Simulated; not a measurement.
# LuBi2O3Br, a composed functional: a self-consistent calculation at fixed positions

Program: an electronic-structure code (development build), plane waves with its own PAW datasets. The cell is a crystal's, with a point defect. It was generated, and needn't be a real material.

## Input

Lengths are in Å, energies in eV and positions fractional. Keys for the starting density, mixing and convergence are left out.

```yaml
crystal:
  lattice:
    - [3.796893, 0.013512, -0.02669]
    - [0.013512, 3.787196, -0.006059]
    - [-0.063376, -0.014388, 8.979659]
  atoms:
    - { symbol: Lu, position: [0.988696, 0.984522, 0.004034] }
    - { symbol: Bi, position: [0.527812, 0.465585, 0.7314] }
    - { symbol: Bi, position: [0.501906, 0.54551, 0.268571] }
    - { symbol: O, position: [0.010165, 0.481546, 0.870549] }
    - { symbol: O, position: [0.56334, 0.040004, 0.168904] }
    - { symbol: O, position: [0.047115, 0.483335, 0.154842] }
    - { symbol: Br, position: [0.019609, 0.024518, 0.503059] }
kpoints:
  mp_grid: { grid: [5, 5, 2], shift: [0.5, 0.5, 0.5] }
magnetization:
  spin_polarized: false
scf:
  occupations: { method: fermi_dirac, width: 0.021 }
  lower_state_search: "off"
hamiltonian:
  pseudopotentials: { kind: paw }
  xc: { exchange: { rpw86: 0.14, rpbe: 0.86 }, correlation: pbe }
total_charge: -1
basis:
  ecutwfc: 420
```

## Result

- Free energy: -44089.2247 eV per cell, -6298.4607 eV per atom (its zero depends on the PAW datasets)
- Energy extrapolated to zero smearing: -44089.2227 eV per cell
- Valence electrons: 81
- k-points at the start of the run: 25
- Spin: not polarised

Electrons near each atom are the smooth valence density's integral over a sphere (radii in Å: Lu 1.40, Bi 1.40, O 0.95, Br 1.40). The spheres may overlap, only waves up to 11 Å⁻¹ are summed, and the values aren't ionic charges.

| Atom | Electrons |
|---|---|
| Lu 1 | 23.04 |
| Bi 2 | 12.89 |
| Bi 3 | 13.16 |
| O 4 | 5.74 |
| O 5 | 5.82 |
| O 6 | 5.82 |
| Br 7 | 6.18 |

Long-wave Fourier components of the smooth valence density, as its integral over the cell times exp(-iG·r), in electrons:

| h k l | d, Å | Re | Im |
|---|---|---|---|
| 0 0 1 | 8.979 | 24.2 | -6.06 |
| 0 0 2 | 4.489 | -0.77 | -5.32 |
| 1 0 0 | 3.796 | 9.01 | 2.90 |
| 0 1 0 | 3.787 | -0.64 | -0.46 |
| 1 0 -1 | 3.515 | 21.6 | -1.62 |
| 0 1 -1 | 3.493 | 9.77 | 5.12 |
| 0 1 1 | 3.486 | 16.6 | -3.10 |
| 1 0 1 | 3.479 | 20.1 | 4.55 |
| 0 0 3 | 2.993 | 7.27 | 0.92 |
| 1 0 -2 | 2.919 | 33.9 | -3.82 |
| 0 1 -2 | 2.899 | 34.9 | 6.39 |
| 0 1 2 | 2.890 | 31.5 | -3.39 |
| 1 0 2 | 2.879 | 35.2 | 1.86 |
| 1 1 0 | 2.691 | 20.0 | 3.43 |

This state isn't known to be the ground state.
